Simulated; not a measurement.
# Cs2GeBr6, PBE: a self-consistent calculation at fixed positions

Program: an electronic-structure code (development build), plane waves with its own PAW datasets. The cell is a known structure type with other elements put in, then strained and with its atoms displaced. It was generated, and needn't be a real material.

## Input

Lengths are in Å, energies in eV and positions fractional. Keys for the starting density, mixing and convergence are left out.

```yaml
crystal:
  lattice:
    - [0.070101, 5.266355, 5.253016]
    - [5.236441, 0.110046, 5.213071]
    - [5.2869, 5.276869, 0.059587]
  atoms:
    - { symbol: Cs, position: [0.252363, 0.244874, 0.261389] }
    - { symbol: Cs, position: [0.723602, 0.765768, 0.758149] }
    - { symbol: Ge, position: [0.992552, 0.987927, 0.019467] }
    - { symbol: Br, position: [0.75596, 0.243669, 0.233273] }
    - { symbol: Br, position: [0.223478, 0.768771, 0.234772] }
    - { symbol: Br, position: [0.247108, 0.777251, 0.74874] }
    - { symbol: Br, position: [0.771625, 0.247668, 0.775823] }
    - { symbol: Br, position: [0.216544, 0.237464, 0.773175] }
    - { symbol: Br, position: [0.800691, 0.755567, 0.22689] }
kpoints:
  mp_grid: { grid: [3, 3, 3], shift: [0.0, 0.5, 0.5] }
magnetization:
  spin_polarized: false
scf:
  occupations: { method: fermi_dirac }
  lower_state_search: "off"
hamiltonian:
  pseudopotentials: { kind: paw }
  xc: pbe
basis:
  ecutwfc: 420
```

## Result

- Free energy: -32344.6890 eV per cell, -3593.8543 eV per atom (its zero depends on the PAW datasets)
- Energy extrapolated to zero smearing: -32344.6888 eV per cell
- Valence electrons: 74
- k-points at the start of the run: 14
- Spin: not polarised

Electrons near each atom are the smooth valence density's integral over a sphere (radii in Å: Cs 1.40, Ge 1.40, Br 1.40). The spheres may overlap, only waves up to 11 Å⁻¹ are summed, and the values aren't ionic charges.

| Atom | Electrons |
|---|---|
| Cs 1 | 6.69 |
| Cs 2 | 6.70 |
| Ge 3 | 13.32 |
| Br 4 | 6.13 |
| Br 5 | 6.16 |
| Br 6 | 6.12 |
| Br 7 | 6.14 |
| Br 8 | 6.14 |
| Br 9 | 6.24 |

Long-wave Fourier components of the smooth valence density, as its integral over the cell times exp(-iG·r), in electrons:

| h k l | d, Å | Re | Im |
|---|---|---|---|
| 1 1 1 | 6.114 | 18.7 | -0.30 |
| 0 0 1 | 6.022 | 15.8 | -1.37 |
| 1 0 0 | 6.006 | 16.1 | 0.28 |
| 0 1 0 | 5.945 | 15.7 | 0.70 |
| 0 1 1 | 5.226 | 10.4 | 0.01 |
| 1 0 1 | 5.215 | 10.7 | -0.96 |
| 1 1 0 | 5.202 | 10.8 | 0.12 |
| 1 1 2 | 3.735 | 11.6 | -1.78 |
| 2 1 1 | 3.719 | 12.3 | 1.76 |
| 1 2 1 | 3.693 | 11.3 | 0.17 |
| 1 0 -1 | 3.680 | 11.4 | 4.21 |
| 1 -1 0 | 3.649 | 10.9 | -0.91 |
| 0 1 -1 | 3.648 | 11.0 | 1.36 |
| 2 1 2 | 3.182 | 8.60 | -0.59 |

This state isn't known to be the ground state.
